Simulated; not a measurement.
# Ca2O2, PBE: a self-consistent calculation at fixed positions

Program: an electronic-structure code (development build), plane waves with its own PAW datasets. The cell is strained, with displaced atoms. It was generated, and needn't be a real material.

## Input

Lengths are in Å, energies in eV and positions fractional. Keys for the starting density, mixing and convergence are left out.

```yaml
crystal:
  lattice:
    - [-2.21085, 4.814329, 2.196259]
    - [2.350801, -0.082341, 2.500891]
    - [2.246315, 2.413824, 0.022145]
  atoms:
    - { symbol: Ca, position: [0.994819, 0.03469, 0.98312] }
    - { symbol: Ca, position: [0.500433, 0.534645, 0.007432] }
    - { symbol: O, position: [0.243826, 0.766451, 0.509375] }
    - { symbol: O, position: [0.724283, 0.261759, 0.531073] }
kpoints:
  mp_grid: { grid: [4, 6, 7], shift: [0.0, 0.5, 0.5] }
magnetization:
  spin_polarized: false
scf:
  occupations: { method: fermi_dirac, width: 0.0171 }
  lower_state_search: "off"
hamiltonian:
  pseudopotentials: { kind: paw }
  xc: pbe
basis:
  ecutwfc: 420
```

## Result

- Free energy: -4775.0709 eV per cell, -1193.7677 eV per atom (its zero depends on the PAW datasets)
- Energy extrapolated to zero smearing: -4775.0709 eV per cell
- Valence electrons: 32
- k-points at the start of the run: 84
- Spin: not polarised

Electrons near each atom are the smooth valence density's integral over a sphere (radii in Å: Ca 1.40, O 0.95). The spheres may overlap, only waves up to 11 Å⁻¹ are summed, and the values aren't ionic charges.

| Atom | Electrons |
|---|---|
| Ca 1 | 8.72 |
| Ca 2 | 8.82 |
| O 3 | 5.69 |
| O 4 | 5.70 |

Long-wave Fourier components of the smooth valence density, as its integral over the cell times exp(-iG·r), in electrons:

| h k l | d, Å | Re | Im |
|---|---|---|---|
| 1 0 0 | 5.255 | -0.72 | 0.20 |
| 0 1 0 | 2.998 | 0.12 | -0.01 |
| 1 0 1 | 2.917 | -0.12 | 1.04 |
| 1 -1 0 | 2.861 | 1.84 | 0.84 |
| 0 1 1 | 2.790 | 0.60 | 0.70 |
| 1 1 1 | 2.738 | 1.74 | -0.81 |
| 0 0 1 | 2.692 | 1.91 | 1.38 |
| 2 0 0 | 2.627 | 2.03 | -1.34 |
| 2 0 1 | 2.428 | 17.0 | 1.12 |
| 1 1 0 | 2.406 | 16.7 | -1.75 |
| 1 -1 -1 | 2.259 | 15.1 | 3.93 |
| 2 -1 0 | 2.206 | 0.62 | 0.49 |
| 2 1 1 | 2.179 | 0.60 | 0.89 |
| 1 0 -1 | 2.082 | 0.79 | -0.27 |

This state isn't known to be the ground state.
